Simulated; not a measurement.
# SnP, HSE06 with spin-orbit coupling: a self-consistent calculation at fixed positions

Program: an electronic-structure code (development build), plane waves with its own PAW datasets. The cell is a known structure type with other elements put in, then strained and with its atoms displaced. It was generated, and needn't be a real material.

## Input

Lengths are in Å, energies in eV and positions fractional. Keys for the starting density, mixing and convergence are left out.

```yaml
crystal:
  lattice:
    - [-0.013022, 2.819553, 2.765316]
    - [2.819762, -0.013914, 2.766208]
    - [2.770679, 2.771362, 0.035169]
  atoms:
    - { symbol: Sn, position: [0.947572, 0.968254, 0.01622] }
    - { symbol: P, position: [0.546422, 0.450455, 0.518272] }
kpoints:
  mp_grid: { grid: [3, 3, 3], shift: [0, 0, 0] }
magnetization:
  noncollinear: true
  spin_orbit: true
scf:
  occupations: { method: fermi_dirac }
hamiltonian:
  pseudopotentials: { kind: paw_fr }
  xc: hse06
basis:
  ecutwfc: 420
```

## Result

The hybrid ran on the mesh above. Its free energy and density were then corrected to a 6×6×6 mesh, by adding the change that a PBE run showed between the two meshes.

- Free energy: -6782.2670 eV per cell, -3391.1335 eV per atom (its zero depends on the PAW datasets)
- Valence electrons: 19
- k-points at the start of the run: 14
- Spin: spinor wavefunctions, with every site's spin moment under 0.01 μB

Electrons near each atom are the smooth valence density's integral over a sphere (radii in Å: Sn 1.40, P 1.39). The spheres may overlap, only waves up to 11 Å⁻¹ are summed, and the values aren't ionic charges.

| Atom | Electrons |
|---|---|
| Sn 1 | 12.22 |
| P 2 | 4.54 |

Long-wave Fourier components of the smooth valence density, as its integral over the cell times exp(-iG·r), in electrons:

| h k l | d, Å | Re | Im |
|---|---|---|---|
| 0 1 0 | 3.238 | 6.45 | 1.05 |
| 1 0 0 | 3.237 | 6.19 | 3.40 |
| 1 1 1 | 3.218 | 5.78 | 3.76 |
| 0 0 1 | 3.164 | 6.43 | -0.63 |
| 1 0 1 | 2.802 | 8.83 | 1.09 |
| 0 1 1 | 2.801 | 9.07 | 1.04 |
| 1 1 0 | 2.748 | 7.93 | 3.80 |
| 1 -1 0 | 2.003 | 5.43 | 0.52 |
| 1 2 1 | 1.975 | 4.39 | 3.07 |
| 2 1 1 | 1.974 | 3.95 | 3.44 |
| 1 1 2 | 1.959 | 5.02 | 1.59 |
| 0 1 -1 | 1.950 | 4.99 | 1.58 |
| 1 0 -1 | 1.949 | 4.77 | 2.09 |
| 0 2 1 | 1.701 | 4.02 | 1.25 |

This state isn't known to be the ground state.
